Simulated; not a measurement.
# SrGe2Au2, PBE: a self-consistent calculation at fixed positions

Program: an electronic-structure code (development build), plane waves with its own PAW datasets. The cell matches entry 7209408 of the Crystallography Open Database, at 0.976 times its volume per atom.

## Input

Lengths are in Å, energies in eV and positions fractional. Keys for the starting density, mixing and convergence are left out.

```yaml
crystal:
  lattice:
    - [0.0, 4.473623, 0.0]
    - [4.473623, 0.0, 0.0]
    - [2.236812, 2.236812, -5.133259]
  atoms:
    - { symbol: Sr, position: [0.0, 0.0, 0.0] }
    - { symbol: Ge, position: [0.381, 0.381, 0.238] }
    - { symbol: Ge, position: [0.619, 0.619, 0.762] }
    - { symbol: Au, position: [0.75, 0.25, 0.5] }
    - { symbol: Au, position: [0.25, 0.75, 0.5] }
kpoints:
  mp_grid: { grid: [5, 5, 4], shift: [0.0, 0.0, 0.0] }
magnetization:
  spin_polarized: false
scf:
  occupations: { method: fermi_dirac }
  lower_state_search: "off"
hamiltonian:
  pseudopotentials: { kind: paw }
  xc: pbe
basis:
  ecutwfc: 420
```

## Result

- Free energy: -38435.1814 eV per cell, -7687.0363 eV per atom (its zero depends on the PAW datasets)
- Energy extrapolated to zero smearing: -38435.1457 eV per cell
- Valence electrons: 76
- k-points at the start of the run: 33
- Spin: not polarised

Electrons near each atom are the smooth valence density's integral over a sphere (radii in Å: Sr 1.40, Ge 1.40, Au 1.40). The spheres may overlap, only waves up to 11 Å⁻¹ are summed, and the values aren't ionic charges.

| Atom | Electrons |
|---|---|
| Sr 1 | 8.02 |
| Ge 2 | 13.14 |
| Ge 3 | 13.14 |
| Au 4 | 17.99 |
| Au 5 | 17.99 |

Long-wave Fourier components of the smooth valence density, as its integral over the cell times exp(-iG·r), in electrons:

| h k l | d, Å | Re | Im |
|---|---|---|---|
| 0 0 1 | 5.133 | -22.7 | 0.00 |
| 0 1 0 | 4.101 | -10.2 | 0.00 |
| 0 1 1 | 4.101 | -10.2 | 0.00 |
| 1 0 0 | 4.101 | -10.2 | 0.00 |
| 1 0 1 | 4.101 | -10.2 | 0.00 |
| 1 -1 0 | 3.163 | 0.26 | 0.00 |
| 1 1 1 | 3.163 | 0.27 | 0.00 |
| 0 1 2 | 2.718 | 15.3 | 0.00 |
| 0 1 -1 | 2.718 | 15.3 | 0.00 |
| 1 0 2 | 2.718 | 15.3 | 0.00 |
| 1 0 -1 | 2.718 | 15.3 | 0.00 |
| 1 -1 1 | 2.693 | 26.5 | 0.00 |
| 1 -1 -1 | 2.693 | 26.5 | 0.00 |
| 1 1 0 | 2.693 | 26.5 | 0.00 |

This state isn't known to be the ground state.
